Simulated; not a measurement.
# VF6Cs2Tl, PBE: a self-consistent calculation at fixed positions

Program: an electronic-structure code (development build), plane waves with its own PAW datasets. The cell is strained, with displaced atoms. It was generated, and needn't be a real material.

## Input

Lengths are in Å, energies in eV and positions fractional. Keys for the starting density, mixing and convergence are left out.

```yaml
crystal:
  lattice:
    - [-0.001044, 4.751042, 4.753367]
    - [4.68024, 0.026093, 4.72623]
    - [4.667924, 4.711589, 0.038409]
  atoms:
    - { symbol: V, position: [0.018501, 0.973832, 0.017399] }
    - { symbol: F, position: [0.782859, 0.218149, 0.228196] }
    - { symbol: F, position: [0.194149, 0.795766, 0.247009] }
    - { symbol: F, position: [0.201596, 0.783336, 0.794663] }
    - { symbol: F, position: [0.736019, 0.207631, 0.832779] }
    - { symbol: F, position: [0.231571, 0.185453, 0.788958] }
    - { symbol: F, position: [0.794576, 0.806836, 0.218601] }
    - { symbol: Cs, position: [0.237671, 0.267413, 0.269616] }
    - { symbol: Cs, position: [0.767675, 0.750824, 0.728877] }
    - { symbol: Tl, position: [0.486505, 0.519605, 0.506146] }
kpoints:
  mp_grid: { grid: [4, 4, 4], shift: [0.0, 0.0, 0.0] }
magnetization:
  spin_polarized: false
scf:
  occupations: { method: fermi_dirac }
  lower_state_search: "off"
hamiltonian:
  pseudopotentials: { kind: paw }
  xc: pbe
basis:
  ecutwfc: 420
```

## Result

- Free energy: -30556.9771 eV per cell, -3055.6977 eV per atom (its zero depends on the PAW datasets)
- Energy extrapolated to zero smearing: -30556.7885 eV per cell
- Valence electrons: 86
- k-points at the start of the run: 36
- Spin: not polarised

Electrons near each atom are the smooth valence density's integral over a sphere (radii in Å: V 1.40, F 0.96, Cs 1.40, Tl 1.40). The spheres may overlap, only waves up to 11 Å⁻¹ are summed, and the values aren't ionic charges.

| Atom | Electrons |
|---|---|
| V 1 | 12.65 |
| F 2 | 6.66 |
| F 3 | 6.71 |
| F 4 | 6.70 |
| F 5 | 6.65 |
| F 6 | 6.68 |
| F 7 | 6.72 |
| Cs 8 | 6.69 |
| Cs 9 | 6.69 |
| Tl 10 | 11.14 |

Long-wave Fourier components of the smooth valence density, as its integral over the cell times exp(-iG·r), in electrons:

| h k l | d, Å | Re | Im |
|---|---|---|---|
| 1 0 0 | 5.458 | 9.23 | -1.71 |
| 1 1 1 | 5.456 | 9.91 | -0.46 |
| 0 1 0 | 5.417 | 11.0 | 2.99 |
| 0 0 1 | 5.397 | 7.95 | -1.90 |
| 1 1 0 | 4.720 | 23.7 | 4.79 |
| 1 0 1 | 4.718 | 22.5 | -3.00 |
| 0 1 1 | 4.675 | 22.4 | -2.87 |
| 2 1 1 | 3.360 | 14.5 | -2.28 |
| 1 2 1 | 3.325 | 15.4 | -1.30 |
| 1 -1 0 | 3.325 | 13.6 | -4.76 |
| 1 0 -1 | 3.317 | 12.7 | 5.33 |
| 1 1 2 | 3.316 | 13.6 | 0.15 |
| 0 1 -1 | 3.314 | 15.6 | -0.81 |
| 2 2 1 | 2.856 | -6.52 | 1.91 |

This state isn't known to be the ground state.
